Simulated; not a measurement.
# CuSb, r2SCAN +U: a self-consistent calculation at fixed positions

Program: an electronic-structure code (development build), plane waves with its own PAW datasets. The cell is a known structure type with other elements put in, at an estimated volume. It was generated, and needn't be a real material.

## Input

Lengths are in Å, energies in eV and positions fractional. Keys for the starting density, mixing and convergence are left out.

```yaml
crystal:
  lattice:
    - [0.0, 2.76176639, 2.76176639]
    - [2.76176639, 0.0, 2.76176639]
    - [2.76176639, 2.76176639, 0.0]
  atoms:
    - { symbol: Cu, position: [0.0, 0.0, 0.0], spin: 2.0 }
    - { symbol: Sb, position: [0.5, 0.5, 0.5] }
kpoints:
  mp_grid: { grid: [6, 6, 6], shift: [0.0, 0.0, 0.0] }
magnetization:
  spin_polarized: true
scf:
  occupations: { method: fermi_dirac, width: 0.0545 }
hamiltonian:
  pseudopotentials: { kind: paw }
  xc: r2scan
  hubbard:
    projectors: all-electron-ortho-atomic
    sites: [{ species: Cu, l: d, u_eff: 2.61 }]
basis:
  ecutwfc: 500
```

## Result

- Free energy: -13129.6038 eV per cell, -6564.8019 eV per atom (its zero depends on the PAW datasets)
- Energy extrapolated to zero smearing: -13129.5983 eV per cell
- Valence electrons: 34
- k-points at the start of the run: 16
- Spin: collinear, with every site's spin moment under 0.01 μB

Electrons near each atom are the smooth valence density's integral over a sphere (radii in Å: Cu 1.40, Sb 1.40). The spheres may overlap, only waves up to 11 Å⁻¹ are summed, and the values aren't ionic charges.

| Atom | Electrons |
|---|---|
| Cu 1 | 18.47 |
| Sb 2 | 12.99 |

Eigenvalues of the Hubbard occupation matrices (spin up; spin down):

- Cu 1 3d: 0.95 0.95 0.99 0.99 0.99; 0.95 0.95 0.99 0.99 0.99

Long-wave Fourier components of the smooth valence density, as its integral over the cell times exp(-iG·r), in electrons:

| h k l | d, Å | Re | Im |
|---|---|---|---|
| 0 0 1 | 3.189 | 5.70 | 0.00 |
| 0 1 0 | 3.189 | 5.70 | 0.00 |
| 1 0 0 | 3.189 | 5.70 | 0.00 |
| 1 1 1 | 3.189 | 5.70 | 0.00 |
| 0 1 1 | 2.762 | 22.2 | 0.00 |
| 1 0 1 | 2.762 | 22.2 | 0.00 |
| 1 1 0 | 2.762 | 22.2 | 0.00 |
| 0 1 -1 | 1.953 | 16.9 | 0.00 |
| 1 0 -1 | 1.953 | 16.9 | 0.00 |
| 1 1 2 | 1.953 | 16.9 | 0.00 |
| 1 -1 0 | 1.953 | 16.9 | 0.00 |
| 1 2 1 | 1.953 | 16.9 | 0.00 |
| 2 1 1 | 1.953 | 16.9 | 0.00 |
| 0 1 2 | 1.665 | 5.08 | 0.00 |

This state isn't known to be the ground state.
